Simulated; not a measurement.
# Mn2Ti4O8, PBE +U: a self-consistent calculation at fixed positions

Program: an electronic-structure code (development build), plane waves with its own PAW datasets. The cell is a known structure type with other elements put in, at an estimated volume. It was generated, and needn't be a real material.

## Input

Lengths are in Å, energies in eV and positions fractional. Keys for the starting density, mixing and convergence are left out.

```yaml
crystal:
  lattice:
    - [0.0, 4.26035282, 4.26035282]
    - [4.26035282, 0.0, 4.26035282]
    - [4.26035282, 4.26035282, 0.0]
  atoms:
    - { symbol: Mn, position: [0.125, 0.125, 0.125], spin: 4.5 }
    - { symbol: Mn, position: [0.875, 0.875, 0.875], spin: 4.5 }
    - { symbol: Ti, position: [0.5, 0.5, 0.5], spin: -1.0 }
    - { symbol: Ti, position: [0.0, 0.5, 0.5], spin: -1.0 }
    - { symbol: Ti, position: [0.5, 0.5, 0.0], spin: -1.0 }
    - { symbol: Ti, position: [0.5, 0.0, 0.5], spin: -1.0 }
    - { symbol: O, position: [0.2607, 0.2607, 0.2607] }
    - { symbol: O, position: [0.2821, 0.7393, 0.7393] }
    - { symbol: O, position: [0.2607, 0.2607, 0.7179] }
    - { symbol: O, position: [0.7393, 0.2821, 0.7393] }
    - { symbol: O, position: [0.7179, 0.2607, 0.2607] }
    - { symbol: O, position: [0.7393, 0.7393, 0.7393] }
    - { symbol: O, position: [0.2607, 0.7179, 0.2607] }
    - { symbol: O, position: [0.7393, 0.7393, 0.2821] }
kpoints:
  mp_grid: { grid: [4, 4, 4], shift: [0.0, 0.0, 0.0] }
magnetization:
  spin_polarized: true
scf:
  occupations: { method: fermi_dirac }
hamiltonian:
  pseudopotentials: { kind: paw }
  xc: pbe
  hubbard:
    projectors: all-electron-ortho-atomic
    sites:
      - { species: Mn, l: d, u_eff: 6.51 }
      - { species: Ti, l: d, u_eff: 5.38 }
      - { species: O, l: p, u_eff: 2.58 }
basis:
  ecutwfc: 420
```

## Result

- Free energy: -22326.1504 eV per cell, -1594.7250 eV per atom (its zero depends on the PAW datasets)
- Energy extrapolated to zero smearing: -22326.1504 eV per cell
- Valence electrons: 126
- k-points at the start of the run: 36 (the crystal's symmetry wasn't imposed)
- Spin: collinear
- Total spin moment of the cell: about 6.0 μB

Electrons near each atom are the smooth valence density's integral over a sphere (radii in Å: Mn 1.40, Ti 1.40, O 0.95). The spheres may overlap, only waves up to 11 Å⁻¹ are summed, and the values aren't ionic charges. The spin moments are the program's own, from other spheres that don't overlap.

| Atom | Electrons | Spin moment, μB |
|---|---|---|
| Mn 1 | 14.49 | 4.04 |
| Mn 2 | 14.49 | 4.04 |
| Ti 3 | 11.49 | -0.70 |
| Ti 4 | 11.49 | -0.71 |
| Ti 5 | 11.48 | -0.71 |
| Ti 6 | 11.48 | -0.70 |
| O 7 | 5.87 | 0.01 |
| O 8 | 5.87 | 0.01 |
| O 9 | 5.87 | 0.01 |
| O 10 | 5.87 | 0.01 |
| O 11 | 5.87 | 0.01 |
| O 12 | 5.87 | 0.01 |
| O 13 | 5.87 | 0.01 |
| O 14 | 5.87 | 0.01 |

Long-wave Fourier components of the smooth valence density, as its integral over the cell times exp(-iG·r), in electrons:

| h k l | d, Å | Re | Im |
|---|---|---|---|
| 0 0 1 | 4.919 | -5.50 | 0.00 |
| 0 1 0 | 4.919 | -5.50 | 0.00 |
| 1 0 0 | 4.919 | -5.55 | 0.00 |
| 1 1 1 | 4.919 | 5.55 | 0.00 |
| 0 1 -1 | 3.013 | 21.3 | 0.00 |
| 1 0 -1 | 3.013 | 21.3 | 0.00 |
| 1 1 2 | 3.013 | -21.3 | 0.00 |
| 1 2 1 | 3.013 | -21.3 | 0.00 |
| 1 -1 0 | 3.013 | 21.4 | 0.00 |
| 2 1 1 | 3.013 | -21.3 | 0.00 |
| 0 1 2 | 2.569 | -24.7 | 0.00 |
| 0 2 1 | 2.569 | -25.0 | 0.00 |
| 1 0 2 | 2.569 | -24.7 | 0.00 |
| 1 1 -1 | 2.569 | 24.6 | 0.00 |

This state isn't known to be the ground state.
